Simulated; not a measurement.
# ErCo5, a composed functional: a self-consistent calculation at fixed positions

Program: an electronic-structure code (development build), plane waves with its own PAW datasets. The cell is a known structure type with other elements put in, at an estimated volume. It was generated, and needn't be a real material.

## Input

Lengths are in Å, energies in eV and positions fractional. Keys for the starting density, mixing and convergence are left out.

```yaml
crystal:
  lattice:
    - [4.91484, 0.0, 0.0]
    - [-2.45742, 4.256379, 0.0]
    - [0.0, 0.0, 3.914214]
  atoms:
    - { symbol: Er, position: [0.0, 0.0, 0.0] }
    - { symbol: Co, position: [0.3333, 0.6667, 0.0] }
    - { symbol: Co, position: [0.6666, 0.3333, 0.0] }
    - { symbol: Co, position: [0.5, 0.0, 0.5] }
    - { symbol: Co, position: [0.5, 0.5, 0.5] }
    - { symbol: Co, position: [0.0, 0.5, 0.5] }
kpoints:
  mp_grid: { grid: [4, 4, 5], shift: [0.0, 0.0, 0.5] }
magnetization:
  spin_polarized: false
scf:
  occupations: { method: fermi_dirac }
  lower_state_search: standard
hamiltonian:
  pseudopotentials: { kind: paw }
  xc: { exchange: r2scan, correlation: pbesol }
basis:
  ecutwfc: 500
```

## Result

- Free energy: -37784.5301 eV per cell, -6297.4217 eV per atom (its zero depends on the PAW datasets)
- Energy extrapolated to zero smearing: -37784.1941 eV per cell
- Valence electrons: 107
- k-points at the start of the run: 42 (the crystal's symmetry wasn't imposed)
- Spin: not polarised

Electrons near each atom are the smooth valence density's integral over a sphere (radii in Å: Er 1.40, Co 1.39). The spheres may overlap, only waves up to 11 Å⁻¹ are summed, and the values aren't ionic charges.

| Atom | Electrons |
|---|---|
| Er 1 | 20.05 |
| Co 2 | 16.94 |
| Co 3 | 16.94 |
| Co 4 | 16.96 |
| Co 5 | 16.96 |
| Co 6 | 16.96 |

Long-wave Fourier components of the smooth valence density, as its integral over the cell times exp(-iG·r), in electrons:

| h k l | d, Å | Re | Im |
|---|---|---|---|
| 0 1 0 | 4.256 | -11.6 | 0.00 |
| 1 0 0 | 4.256 | -11.6 | 0.00 |
| 1 -1 0 | 4.256 | -11.6 | 0.00 |
| 0 0 1 | 3.914 | 2.72 | 0.00 |
| 0 1 1 | 2.881 | 14.1 | 0.00 |
| 0 1 -1 | 2.881 | 14.1 | 0.00 |
| 1 0 1 | 2.881 | 14.1 | 0.00 |
| 1 0 -1 | 2.881 | 14.1 | 0.00 |
| 1 -1 1 | 2.881 | 14.1 | 0.00 |
| 1 -1 -1 | 2.881 | 14.1 | 0.00 |
| 1 1 0 | 2.457 | 23.6 | 0.01 |
| 1 -2 0 | 2.457 | 23.6 | 0.01 |
| 2 -1 0 | 2.457 | 23.6 | 0.01 |
| 0 2 0 | 2.128 | 31.0 | 0.00 |

This state isn't known to be the ground state.
